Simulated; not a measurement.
# O6Ba2MoCo, a composed functional: a self-consistent calculation at fixed positions

Program: an electronic-structure code (development build), plane waves with its own PAW datasets. The cell is strained, with displaced atoms. It was generated, and needn't be a real material.

## Input

Lengths are in Å, energies in eV and positions fractional. Keys for the starting density, mixing and convergence are left out.

```yaml
crystal:
  lattice:
    - [0.055863, 4.070931, 4.168371]
    - [4.088305, 0.050584, 4.17365]
    - [4.180624, 4.168529, -0.041735]
  atoms:
    - { symbol: O, position: [0.742606, 0.277547, 0.257383] }
    - { symbol: O, position: [0.265559, 0.740895, 0.269496] }
    - { symbol: O, position: [0.257089, 0.737712, 0.743999] }
    - { symbol: O, position: [0.74232, 0.253431, 0.739336] }
    - { symbol: O, position: [0.264638, 0.286263, 0.722076] }
    - { symbol: O, position: [0.736706, 0.756032, 0.277907] }
    - { symbol: Ba, position: [0.252432, 0.263231, 0.256111] }
    - { symbol: Ba, position: [0.755202, 0.741996, 0.752628] }
    - { symbol: Mo, position: [0.497822, 0.515893, 0.486559] }
    - { symbol: Co, position: [0.002205, 0.987786, 0.013768] }
kpoints:
  mp_grid: { grid: [4, 4, 4], shift: [0.0, 0.5, 0.0] }
magnetization:
  spin_polarized: false
scf:
  occupations: { method: fermi_dirac, width: 0.1445 }
  lower_state_search: "off"
hamiltonian:
  pseudopotentials: { kind: paw }
  xc: { exchange: r2scan, correlation: pbe }
basis:
  ecutwfc: 500
```

## Result

- Free energy: -25445.0907 eV per cell, -2544.5091 eV per atom (its zero depends on the PAW datasets)
- Energy extrapolated to zero smearing: -25444.9620 eV per cell
- Valence electrons: 87
- k-points at the start of the run: 32
- Spin: not polarised

Electrons near each atom are the smooth valence density's integral over a sphere (radii in Å: O 0.95, Ba 1.40, Mo 1.40, Co 1.39). The spheres may overlap, only waves up to 11 Å⁻¹ are summed, and the values aren't ionic charges.

| Atom | Electrons |
|---|---|
| O 1 | 5.72 |
| O 2 | 5.78 |
| O 3 | 5.71 |
| O 4 | 5.67 |
| O 5 | 5.71 |
| O 6 | 5.71 |
| Ba 7 | 7.35 |
| Ba 8 | 7.35 |
| Mo 9 | 13.47 |
| Co 10 | 16.23 |

Long-wave Fourier components of the smooth valence density, as its integral over the cell times exp(-iG·r), in electrons:

| h k l | d, Å | Re | Im |
|---|---|---|---|
| 0 0 1 | 4.859 | 0.66 | -2.02 |
| 1 1 1 | 4.795 | 2.31 | -0.16 |
| 0 1 0 | 4.714 | 0.67 | 2.31 |
| 1 0 0 | 4.706 | 2.16 | -0.27 |
| 1 1 0 | 4.192 | 23.6 | 1.37 |
| 0 1 1 | 4.104 | 23.5 | -0.76 |
| 1 0 1 | 4.092 | 23.5 | 0.55 |
| 1 1 2 | 2.952 | 17.3 | -1.54 |
| 1 0 -1 | 2.945 | 17.5 | 0.43 |
| 0 1 -1 | 2.945 | 17.4 | 1.11 |
| 1 2 1 | 2.920 | 17.6 | 2.49 |
| 2 1 1 | 2.912 | 17.3 | 0.38 |
| 1 -1 0 | 2.847 | 16.6 | 0.73 |
| 1 1 -1 | 2.540 | 7.57 | 2.35 |

This state isn't known to be the ground state.
